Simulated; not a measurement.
# Au5Ge2Sr2, a composed functional: a self-consistent calculation at fixed positions

Program: an electronic-structure code (development build), plane waves with its own PAW datasets. The cell is a crystal's, with a point defect. It was generated, and needn't be a real material.

## Input

Lengths are in Å, energies in eV and positions fractional. Keys for the starting density, mixing and convergence are left out.

```yaml
crystal:
  lattice:
    - [6.131786, 0.104029, -0.10869]
    - [0.104029, 6.377521, -0.049201]
    - [-0.095183, -0.043087, 5.387353]
  atoms:
    - { symbol: Au, position: [0.039395, 0.980483, 0.523615] }
    - { symbol: Au, position: [0.491779, 0.996771, 0.489461] }
    - { symbol: Au, position: [0.507682, 0.479355, 0.479626] }
    - { symbol: Au, position: [0.271766, 0.245632, 0.860434] }
    - { symbol: Au, position: [0.765517, 0.792821, 0.213803] }
    - { symbol: Ge, position: [0.213766, 0.278144, 0.248412] }
    - { symbol: Ge, position: [0.699746, 0.737794, 0.7074] }
    - { symbol: Sr, position: [0.255523, 0.74439, 0.994189] }
    - { symbol: Sr, position: [0.727067, 0.229905, 0.055391] }
kpoints:
  mp_grid: { grid: [2, 2, 2], shift: [0, 0, 0] }
magnetization:
  spin_polarized: false
scf:
  occupations: { method: gaussian, width: 0.0112 }
hamiltonian:
  pseudopotentials: { kind: paw }
  xc: { exchange: pbesol, correlation: pbesol, exx: { coeff: 0.4 } }
basis:
  ecutwfc: 420
```

## Result

The hybrid ran on the mesh above. Its free energy and density were then corrected to a 3×3×4 mesh, by adding the change that a PBEsol run showed between the two meshes.

- Free energy: -80941.5135 eV per cell, -8993.5015 eV per atom (its zero depends on the PAW datasets)
- Valence electrons: 143
- k-points at the start of the run: 8
- Spin: not polarised

Electrons near each atom are the smooth valence density's integral over a sphere (radii in Å: Au 1.40, Ge 1.40, Sr 1.40). The spheres may overlap, only waves up to 11 Å⁻¹ are summed, and the values aren't ionic charges.

| Atom | Electrons |
|---|---|
| Au 1 | 17.93 |
| Au 2 | 18.08 |
| Au 3 | 18.02 |
| Au 4 | 18.17 |
| Au 5 | 18.02 |
| Ge 6 | 13.48 |
| Ge 7 | 13.20 |
| Sr 8 | 8.01 |
| Sr 9 | 8.06 |

Long-wave Fourier components of the smooth valence density, as its integral over the cell times exp(-iG·r), in electrons:

| h k l | d, Å | Re | Im |
|---|---|---|---|
| 0 1 0 | 6.374 | 19.5 | -0.17 |
| 1 0 0 | 6.127 | -20.4 | -4.47 |
| 0 0 1 | 5.384 | -23.0 | -6.88 |
| 1 1 0 | 4.491 | -23.6 | 2.11 |
| 1 -1 0 | 4.346 | 51.9 | -0.83 |
| 0 1 -1 | 4.144 | -12.6 | -9.51 |
| 1 0 -1 | 4.117 | 7.04 | -2.11 |
| 0 1 1 | 4.084 | -12.5 | -8.55 |
| 1 0 1 | 3.976 | 20.1 | -9.25 |
| 1 1 -1 | 3.512 | -19.1 | 3.36 |
| 1 -1 -1 | 3.407 | -19.1 | 6.00 |
| 1 1 1 | 3.389 | -3.71 | 8.45 |
| 1 -1 1 | 3.358 | -7.21 | 6.24 |
| 0 2 0 | 3.187 | -15.4 | 12.9 |

This state isn't known to be the ground state.
